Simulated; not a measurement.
# NaBr6YCs2, PBE: a self-consistent calculation at fixed positions

Program: an electronic-structure code (development build), plane waves with its own PAW datasets. The cell matches entry 4344488 of the Crystallography Open Database, at 1.025 times its volume per atom.

## Input

Lengths are in Å, energies in eV and positions fractional. Keys for the starting density, mixing and convergence are left out.

```yaml
crystal:
  lattice:
    - [0.0, 5.69935, 5.69935]
    - [5.69935, 0.0, 5.69935]
    - [5.69935, 5.69935, 0.0]
  atoms:
    - { symbol: Na, position: [0.5, 0.5, 0.5] }
    - { symbol: Br, position: [0.7554, 0.2446, 0.2446] }
    - { symbol: Br, position: [0.2446, 0.7554, 0.2446] }
    - { symbol: Br, position: [0.2446, 0.7554, 0.7554] }
    - { symbol: Br, position: [0.7554, 0.2446, 0.7554] }
    - { symbol: Br, position: [0.2446, 0.2446, 0.7554] }
    - { symbol: Br, position: [0.7554, 0.7554, 0.2446] }
    - { symbol: "Y", position: [0.0, 0.0, 0.0] }
    - { symbol: Cs, position: [0.25, 0.25, 0.25] }
    - { symbol: Cs, position: [0.75, 0.75, 0.75] }
kpoints:
  mp_grid: { grid: [3, 3, 3], shift: [0.0, 0.0, 0.0] }
magnetization:
  spin_polarized: false
scf:
  occupations: { method: fermi_dirac, width: 0.0191 }
  lower_state_search: "off"
hamiltonian:
  pseudopotentials: { kind: paw }
  xc: pbe
basis:
  ecutwfc: 420
```

## Result

- Free energy: -33394.3082 eV per cell, -3339.4308 eV per atom (its zero depends on the PAW datasets)
- Energy extrapolated to zero smearing: -33394.3082 eV per cell
- Valence electrons: 80
- k-points at the start of the run: 4
- Spin: not polarised

Electrons near each atom are the smooth valence density's integral over a sphere (radii in Å: Na 1.40, Br 1.40, Y 1.40, Cs 1.40). The spheres may overlap, only waves up to 11 Å⁻¹ are summed, and the values aren't ionic charges.

| Atom | Electrons |
|---|---|
| Na 1 | 8.24 |
| Br 2 | 6.12 |
| Br 3 | 6.12 |
| Br 4 | 6.12 |
| Br 5 | 6.12 |
| Br 6 | 6.12 |
| Br 7 | 6.12 |
| Y 8 | 8.79 |
| Cs 9 | 6.67 |
| Cs 10 | 6.67 |

Long-wave Fourier components of the smooth valence density, as its integral over the cell times exp(-iG·r), in electrons:

| h k l | d, Å | Re | Im |
|---|---|---|---|
| 0 0 1 | 6.581 | 1.98 | 0.00 |
| 0 1 0 | 6.581 | 1.98 | 0.00 |
| 1 0 0 | 6.581 | 1.98 | 0.00 |
| 1 1 1 | 6.581 | 1.98 | 0.00 |
| 0 1 1 | 5.699 | 14.9 | 0.00 |
| 1 0 1 | 5.699 | 14.9 | 0.00 |
| 1 1 0 | 5.699 | 14.9 | 0.00 |
| 0 1 -1 | 4.030 | 14.7 | 0.00 |
| 1 0 -1 | 4.030 | 14.7 | 0.00 |
| 1 1 2 | 4.030 | 14.7 | 0.00 |
| 1 -1 0 | 4.030 | 14.7 | 0.00 |
| 1 2 1 | 4.030 | 14.7 | 0.00 |
| 2 1 1 | 4.030 | 14.7 | 0.00 |
| 0 1 2 | 3.437 | -1.27 | 0.00 |

This state isn't known to be the ground state.
